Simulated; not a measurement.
# B2H2Br2, r2SCAN: a self-consistent calculation at fixed positions

Program: an electronic-structure code (development build), plane waves with its own PAW datasets. The cell is a known structure type with other elements put in, at an estimated volume. It was generated, and needn't be a real material.

## Input

Lengths are in Å, energies in eV and positions fractional. Keys for the starting density, mixing and convergence are left out.

```yaml
crystal:
  lattice:
    - [3.660759, 0.0, 0.0]
    - [0.0, 3.660759, 0.0]
    - [0.0, 0.0, 6.273374]
  atoms:
    - { symbol: B, position: [0.0, 0.5, 0.155] }
    - { symbol: B, position: [0.5, 0.0, 0.845] }
    - { symbol: H, position: [0.0, 0.0, 0.0] }
    - { symbol: H, position: [0.5, 0.5, 0.0] }
    - { symbol: Br, position: [0.0, 0.5, 0.68] }
    - { symbol: Br, position: [0.5, 0.0, 0.32] }
kpoints:
  mp_grid: { grid: [5, 5, 3], shift: [0.5, 0.5, 0.5] }
magnetization:
  spin_polarized: false
scf:
  occupations: { method: gaussian, width: 0.044 }
  lower_state_search: "off"
hamiltonian:
  pseudopotentials: { kind: paw }
  xc: r2scan
basis:
  ecutwfc: 500
```

## Result

- Free energy: -5920.6699 eV per cell, -986.7783 eV per atom (its zero depends on the PAW datasets)
- Energy extrapolated to zero smearing: -5920.6682 eV per cell
- Valence electrons: 22
- k-points at the start of the run: 12
- Spin: not polarised

Electrons near each atom are the smooth valence density's integral over a sphere (radii in Å: B 1.15, H 0.66, Br 1.40). The spheres may overlap, only waves up to 11 Å⁻¹ are summed, and the values aren't ionic charges.

| Atom | Electrons |
|---|---|
| B 1 | 1.92 |
| B 2 | 1.92 |
| H 3 | 0.50 |
| H 4 | 0.50 |
| Br 5 | 5.96 |
| Br 6 | 5.96 |

Long-wave Fourier components of the smooth valence density, as its integral over the cell times exp(-iG·r), in electrons:

| h k l | d, Å | Re | Im |
|---|---|---|---|
| 0 0 1 | 6.273 | -0.42 | 0.00 |
| 0 1 1 | 3.162 | 0.00 | -3.64 |
| 0 1 -1 | 3.162 | 0.00 | 3.64 |
| 1 0 1 | 3.162 | 0.00 | 3.64 |
| 1 0 -1 | 3.162 | 0.00 | -3.64 |
| 0 0 2 | 3.137 | -3.40 | 0.00 |
| 1 1 0 | 2.588 | -4.58 | 0.00 |
| 1 -1 0 | 2.588 | -4.58 | 0.00 |
| 1 1 1 | 2.393 | 1.59 | 0.00 |
| 1 1 -1 | 2.393 | 1.59 | 0.00 |
| 1 -1 1 | 2.393 | 1.59 | 0.00 |
| 1 -1 -1 | 2.393 | 1.59 | 0.00 |
| 0 1 2 | 2.382 | 0.00 | 3.69 |
| 0 1 -2 | 2.382 | 0.00 | -3.69 |

This state isn't known to be the ground state.
